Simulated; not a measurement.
# Zr4C2S2, PBE: a self-consistent calculation at fixed positions

Program: an electronic-structure code (development build), plane waves with its own PAW datasets. The cell is strained, with displaced atoms. It was generated, and needn't be a real material.

## Input

Lengths are in Å, energies in eV and positions fractional. Keys for the starting density, mixing and convergence are left out.

```yaml
crystal:
  lattice:
    - [1.756385, 2.952424, -0.000638]
    - [-1.749177, 2.948263, 0.031951]
    - [-0.116212, 0.064467, 12.353946]
  atoms:
    - { symbol: Zr, position: [0.296573, 0.341695, 0.086303] }
    - { symbol: Zr, position: [0.710317, 0.685613, 0.589848] }
    - { symbol: Zr, position: [0.36808, 0.280725, 0.404694] }
    - { symbol: Zr, position: [0.605174, 0.684912, 0.90537] }
    - { symbol: C, position: [0.038363, 0.962297, 0.003341] }
    - { symbol: C, position: [0.00027, 0.920272, 0.501117] }
    - { symbol: S, position: [0.659195, 0.66712, 0.260585] }
    - { symbol: S, position: [0.347291, 0.393478, 0.735526] }
kpoints:
  mp_grid: { grid: [6, 6, 2], shift: [0.5, 0.5, 0.5] }
magnetization:
  spin_polarized: false
scf:
  occupations: { method: cold, width: 0.0295 }
  lower_state_search: "off"
hamiltonian:
  pseudopotentials: { kind: paw }
  xc: pbe
basis:
  ecutwfc: 420
```

## Result

- Free energy: -19049.6384 eV per cell, -2381.2048 eV per atom (its zero depends on the PAW datasets)
- Energy extrapolated to zero smearing: -19049.6381 eV per cell
- Valence electrons: 68
- k-points at the start of the run: 36
- Spin: not polarised

Electrons near each atom are the smooth valence density's integral over a sphere (radii in Å: Zr 1.40, C 1.06, S 1.32). The spheres may overlap, only waves up to 11 Å⁻¹ are summed, and the values aren't ionic charges.

| Atom | Electrons |
|---|---|
| Zr 1 | 10.32 |
| Zr 2 | 10.56 |
| Zr 3 | 10.26 |
| Zr 4 | 10.25 |
| C 5 | 4.01 |
| C 6 | 4.08 |
| S 7 | 5.45 |
| S 8 | 5.46 |

Long-wave Fourier components of the smooth valence density, as the integral over the cell of the density times exp(-iG·r), in electrons:

| h k l | d, Å | Re | Im |
|---|---|---|---|
| 0 0 1 | 12.352 | -0.75 | 0.11 |
| 0 0 2 | 6.176 | 13.6 | 0.26 |
| 0 0 3 | 4.117 | 2.56 | -0.06 |
| 0 0 4 | 3.088 | -5.63 | -1.44 |
| 1 0 0 | 3.017 | -10.0 | -1.19 |
| 0 1 0 | 3.010 | -7.93 | 2.58 |
| 1 1 0 | 2.950 | -10.0 | 1.41 |
| 0 1 1 | 2.939 | -8.99 | -1.26 |
| 1 0 -1 | 2.938 | 5.36 | -3.23 |
| 1 0 1 | 2.924 | -6.64 | -3.96 |
| 0 1 -1 | 2.910 | 6.36 | 0.83 |
| 1 1 1 | 2.876 | 7.69 | -1.36 |
| 1 1 -1 | 2.863 | -2.35 | -4.42 |
| 0 1 2 | 2.729 | 3.86 | 2.59 |

This state isn't known to be the ground state.
